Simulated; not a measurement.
# SrZrO3, PBE: a self-consistent calculation at fixed positions

Program: an electronic-structure code (development build), plane waves with its own PAW datasets. The cell matches entry 1010901 of the Crystallography Open Database, at 1.022 times its volume per atom.

## Input

Lengths are in Å, energies in eV and positions fractional. Keys for the starting density, mixing and convergence are left out.

```yaml
crystal:
  lattice:
    - [4.124241, 0.0, 0.0]
    - [0.0, 4.124241, 0.0]
    - [0.0, 0.0, 4.124241]
  atoms:
    - { symbol: Sr, position: [0.0, 0.0, 0.0] }
    - { symbol: Zr, position: [0.5, 0.5, 0.5] }
    - { symbol: O, position: [0.0, 0.0, 0.5] }
    - { symbol: O, position: [0.5, 0.0, 0.0] }
    - { symbol: O, position: [0.0, 0.5, 0.0] }
kpoints:
  mp_grid: { grid: [5, 5, 5], shift: [0.5, 0.5, 0.5] }
magnetization:
  spin_polarized: false
scf:
  occupations: { method: fermi_dirac }
  lower_state_search: "off"
hamiltonian:
  pseudopotentials: { kind: paw }
  xc: pbe
basis:
  ecutwfc: 420
```

## Result

- Free energy: -9425.6503 eV per cell, -1885.1301 eV per atom (its zero depends on the PAW datasets)
- Energy extrapolated to zero smearing: -9425.5480 eV per cell
- Valence electrons: 40
- k-points at the start of the run: 10
- Spin: not polarised

Electrons near each atom are the smooth valence density's integral over a sphere (radii in Å: Sr 1.40, Zr 1.40, O 0.95). The spheres may overlap, only waves up to 11 Å⁻¹ are summed, and the values aren't ionic charges.

| Atom | Electrons |
|---|---|
| Sr 1 | 9.35 |
| Zr 2 | 9.40 |
| O 3 | 5.62 |
| O 4 | 5.62 |
| O 5 | 5.62 |

Long-wave Fourier components of the smooth valence density, as its integral over the cell times exp(-iG·r), in electrons:

| h k l | d, Å | Re | Im |
|---|---|---|---|
| 0 0 1 | 4.124 | 4.15 | 0.00 |
| 0 1 0 | 4.124 | 4.15 | 0.00 |
| 1 0 0 | 4.124 | 4.15 | 0.00 |
| 0 1 1 | 2.916 | 5.79 | 0.00 |
| 0 1 -1 | 2.916 | 5.79 | 0.00 |
| 1 0 1 | 2.916 | 5.79 | 0.00 |
| 1 0 -1 | 2.916 | 5.79 | 0.00 |
| 1 1 0 | 2.916 | 5.79 | 0.00 |
| 1 -1 0 | 2.916 | 5.79 | 0.00 |
| 1 1 1 | 2.381 | -12.0 | 0.00 |
| 1 1 -1 | 2.381 | -12.0 | 0.00 |
| 1 -1 1 | 2.381 | -12.0 | 0.00 |
| 1 -1 -1 | 2.381 | -12.0 | 0.00 |
| 0 0 2 | 2.062 | 15.4 | 0.00 |

This state isn't known to be the ground state.
